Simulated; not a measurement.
# Cl8B8, PBE: a self-consistent calculation at fixed positions

Program: an electronic-structure code (development build), plane waves with its own PAW datasets. The cell is strained, with displaced atoms. It was generated, and needn't be a real material.

## Input

Lengths are in Å, energies in eV and positions fractional. Keys for the starting density, mixing and convergence are left out.

```yaml
crystal:
  lattice:
    - [7.958069, 0.13025, 0.077332]
    - [0.13025, 7.992609, 0.024748]
    - [0.052096, 0.016672, 5.321223]
  atoms:
    - { symbol: Cl, position: [0.00104, 0.276172, 0.208863] }
    - { symbol: Cl, position: [0.2253, 0.499403, 0.710418] }
    - { symbol: Cl, position: [0.003852, 0.721028, 0.20772] }
    - { symbol: Cl, position: [0.774614, 0.498439, 0.699644] }
    - { symbol: Cl, position: [0.497258, 0.229857, 0.291413] }
    - { symbol: Cl, position: [0.723618, 0.999455, 0.795299] }
    - { symbol: Cl, position: [0.499207, 0.777062, 0.28954] }
    - { symbol: Cl, position: [0.274796, 0.996647, 0.798181] }
    - { symbol: B, position: [0.000987, 0.104552, 0.37515] }
    - { symbol: B, position: [0.390055, 0.503847, 0.883633] }
    - { symbol: B, position: [0.002175, 0.895745, 0.38393] }
    - { symbol: B, position: [0.603395, 0.500236, 0.890171] }
    - { symbol: B, position: [0.503468, 0.398154, 0.115732] }
    - { symbol: B, position: [0.895196, 0.99816, 0.619389] }
    - { symbol: B, position: [0.499497, 0.601694, 0.114862] }
    - { symbol: B, position: [0.105954, 0.005327, 0.607625] }
kpoints:
  mp_grid: { grid: [3, 3, 4], shift: [0.5, 0.5, 0.5] }
magnetization:
  spin_polarized: false
scf:
  occupations: { method: fermi_dirac }
  lower_state_search: "off"
hamiltonian:
  pseudopotentials: { kind: paw }
  xc: pbe
basis:
  ecutwfc: 420
```

## Result

- Free energy: -9888.0220 eV per cell, -618.0014 eV per atom (its zero depends on the PAW datasets)
- Energy extrapolated to zero smearing: -9888.0220 eV per cell
- Valence electrons: 80
- k-points at the start of the run: 18
- Spin: not polarised

Electrons near each atom are the smooth valence density's integral over a sphere (radii in Å: Cl 1.28, B 1.15). The spheres may overlap, only waves up to 11 Å⁻¹ are summed, and the values aren't ionic charges.

| Atom | Electrons |
|---|---|
| Cl 1 | 6.44 |
| Cl 2 | 6.45 |
| Cl 3 | 6.39 |
| Cl 4 | 6.39 |
| Cl 5 | 6.44 |
| Cl 6 | 6.43 |
| Cl 7 | 6.39 |
| Cl 8 | 6.38 |
| B 9 | 3.70 |
| B 10 | 3.65 |
| B 11 | 3.58 |
| B 12 | 3.69 |
| B 13 | 3.78 |
| B 14 | 3.64 |
| B 15 | 3.69 |
| B 16 | 3.56 |

Long-wave Fourier components of the smooth valence density, as its integral over the cell times exp(-iG·r), in electrons:

| h k l | d, Å | Re | Im |
|---|---|---|---|
| 0 1 0 | 7.989 | -0.36 | 0.05 |
| 1 0 0 | 7.954 | -0.07 | -0.43 |
| 1 1 0 | 5.731 | 8.08 | -0.16 |
| 1 -1 0 | 5.547 | 7.61 | 0.05 |
| 0 0 1 | 5.320 | 0.32 | -0.40 |
| 1 0 1 | 4.462 | -7.02 | -0.42 |
| 0 1 1 | 4.440 | -6.38 | 0.35 |
| 0 1 -1 | 4.417 | -6.09 | 0.01 |
| 1 0 -1 | 4.383 | -6.56 | -0.23 |
| 0 2 0 | 3.995 | 10.5 | 0.41 |
| 2 0 0 | 3.977 | 10.2 | -0.29 |
| 1 1 1 | 3.935 | -0.09 | 0.15 |
| 1 1 -1 | 3.864 | 0.30 | 0.31 |
| 1 -1 1 | 3.858 | -0.33 | 0.18 |

This state isn't known to be the ground state.
